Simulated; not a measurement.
# LiMg3, a composed functional: a self-consistent calculation at fixed positions

Program: an electronic-structure code (development build), plane waves with its own PAW datasets. The cell is a known structure type with other elements put in, then strained and with its atoms displaced. It was generated, and needn't be a real material.

## Input

Lengths are in Å, energies in eV and positions fractional. Keys for the starting density, mixing and convergence are left out.

```yaml
crystal:
  lattice:
    - [0.002374, 4.467819, 0.028222]
    - [4.491106, 0.002374, -0.00187]
    - [2.248553, 2.207754, -4.301233]
  atoms:
    - { symbol: Li, position: [0.927658, 0.026891, 0.019647] }
    - { symbol: Mg, position: [0.41492, 0.497539, 0.024786] }
    - { symbol: Mg, position: [0.211315, 0.727538, 0.54547] }
    - { symbol: Mg, position: [0.729749, 0.186245, 0.597717] }
kpoints:
  mp_grid: { grid: [3, 3, 3], shift: [0, 0, 0] }
magnetization:
  spin_polarized: false
scf:
  occupations: { method: gaussian, width: 0.0272 }
hamiltonian:
  pseudopotentials: { kind: paw }
  xc:
    exchange: pbe
    correlation: pbe
    exx: { coeff: 0.44, omega: 0.112 }
basis:
  ecutwfc: 420
```

## Result

The hybrid ran on the mesh above. Its free energy and density were then corrected to a 5×5×4 mesh, by adding the change that a PBE run showed between the two meshes.

- Free energy: -5977.3690 eV per cell, -1494.3422 eV per atom (its zero depends on the PAW datasets)
- Valence electrons: 33
- k-points at the start of the run: 14
- Spin: not polarised

Electrons near each atom are the smooth valence density's integral over a sphere (radii in Å: Li 1.40, Mg 1.40). The spheres may overlap, only waves up to 11 Å⁻¹ are summed, and the values aren't ionic charges.

| Atom | Electrons |
|---|---|
| Li 1 | 2.64 |
| Mg 2 | 8.89 |
| Mg 3 | 8.88 |
| Mg 4 | 8.90 |

Long-wave Fourier components of the smooth valence density, as its integral over the cell times exp(-iG·r), in electrons:

| h k l | d, Å | Re | Im |
|---|---|---|---|
| 0 0 1 | 4.314 | -4.19 | 5.49 |
| 1 0 0 | 3.988 | -3.98 | -2.93 |
| 0 1 1 | 3.985 | -5.27 | 0.39 |
| 0 1 0 | 3.982 | -3.83 | 0.07 |
| 1 0 1 | 3.947 | -8.72 | -1.32 |
| 1 1 1 | 3.169 | -5.87 | 3.00 |
| 1 -1 0 | 3.166 | -6.35 | 5.91 |
| 1 1 0 | 2.564 | 18.9 | 9.61 |
| 1 -1 -1 | 2.564 | 18.5 | 9.87 |
| 1 1 2 | 2.544 | 19.3 | -3.81 |
| 1 -1 1 | 2.541 | 18.0 | -3.15 |
| 1 0 -1 | 2.432 | -2.47 | -2.33 |
| 0 1 2 | 2.423 | -6.60 | 2.67 |
| 0 1 -1 | 2.421 | -7.39 | -3.54 |

This state isn't known to be the ground state.
